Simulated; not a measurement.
# C8Na8, PBE: a self-consistent calculation at fixed positions

Program: an electronic-structure code (development build), plane waves with its own PAW datasets. The cell is strained, with displaced atoms. It was generated, and needn't be a real material.

## Input

Lengths are in Å, energies in eV and positions fractional. Keys for the starting density, mixing and convergence are left out.

```yaml
crystal:
  lattice:
    - [0.037941, 6.457364, -0.047802]
    - [6.785897, 0.037941, -0.053026]
    - [3.461756, 3.292579, -6.068605]
  atoms:
    - { symbol: C, position: [0.464596, 0.156243, 0.760531] }
    - { symbol: C, position: [0.164294, 0.297984, 0.257712] }
    - { symbol: C, position: [0.308004, 0.062396, 0.738455] }
    - { symbol: C, position: [0.078304, 0.457842, 0.219266] }
    - { symbol: C, position: [0.574053, 0.797714, 0.248234] }
    - { symbol: C, position: [0.807878, 0.714645, 0.727238] }
    - { symbol: C, position: [0.669096, 0.921301, 0.273371] }
    - { symbol: C, position: [0.963468, 0.567402, 0.725584] }
    - { symbol: Na, position: [0.232889, 0.425453, 0.494333] }
    - { symbol: Na, position: [0.434178, 0.735533, 0.003806] }
    - { symbol: Na, position: [0.757517, 0.072891, 0.496407] }
    - { symbol: Na, position: [0.074364, 0.252152, 0.973801] }
    - { symbol: Na, position: [0.719421, 0.560009, 0.522617] }
    - { symbol: Na, position: [0.549999, 0.238262, 0.003997] }
    - { symbol: Na, position: [0.224048, 0.95262, 0.500237] }
    - { symbol: Na, position: [0.965912, 0.759972, 0.984822] }
kpoints:
  mp_grid: { grid: [3, 3, 3], shift: [0.5, 0.5, 0.5] }
magnetization:
  spin_polarized: false
scf:
  occupations: { method: fermi_dirac }
  lower_state_search: "off"
hamiltonian:
  pseudopotentials: { kind: paw }
  xc: pbe
basis:
  ecutwfc: 420
```

## Result

- Free energy: -13893.1619 eV per cell, -868.3226 eV per atom (its zero depends on the PAW datasets)
- Energy extrapolated to zero smearing: -13893.1619 eV per cell
- Valence electrons: 104
- k-points at the start of the run: 14
- Spin: not polarised

Electrons near each atom are the smooth valence density's integral over a sphere (radii in Å: C 1.06, Na 1.40). The spheres may overlap, only waves up to 11 Å⁻¹ are summed, and the values aren't ionic charges.

| Atom | Electrons |
|---|---|
| C 1 | 4.10 |
| C 2 | 4.43 |
| C 3 | 4.10 |
| C 4 | 4.41 |
| C 5 | 4.42 |
| C 6 | 3.88 |
| C 7 | 4.42 |
| C 8 | 3.87 |
| Na 9 | 8.38 |
| Na 10 | 8.42 |
| Na 11 | 8.46 |
| Na 12 | 8.33 |
| Na 13 | 8.37 |
| Na 14 | 8.34 |
| Na 15 | 8.44 |
| Na 16 | 8.42 |

Long-wave Fourier components of the smooth valence density, as its integral over the cell times exp(-iG·r), in electrons:

| h k l | d, Å | Re | Im |
|---|---|---|---|
| 0 0 1 | 6.017 | -1.16 | 2.27 |
| 0 1 1 | 5.951 | -0.53 | 1.58 |
| 0 1 0 | 5.870 | 1.54 | -0.44 |
| 1 0 1 | 5.725 | -2.04 | -1.57 |
| 1 0 0 | 5.655 | 1.07 | -2.62 |
| 1 1 1 | 4.704 | 0.43 | 2.25 |
| 1 -1 0 | 4.651 | 2.19 | 1.03 |
| 1 1 2 | 3.746 | 19.6 | 1.13 |
| 1 -1 -1 | 3.680 | -22.7 | -0.31 |
| 1 -1 1 | 3.679 | 16.6 | -0.02 |
| 1 1 0 | 3.667 | -17.7 | 0.56 |
| 0 1 2 | 3.478 | 2.77 | 1.80 |
| 1 0 2 | 3.430 | 3.21 | -0.36 |
| 0 1 -1 | 3.429 | -0.72 | 0.50 |

This state isn't known to be the ground state.
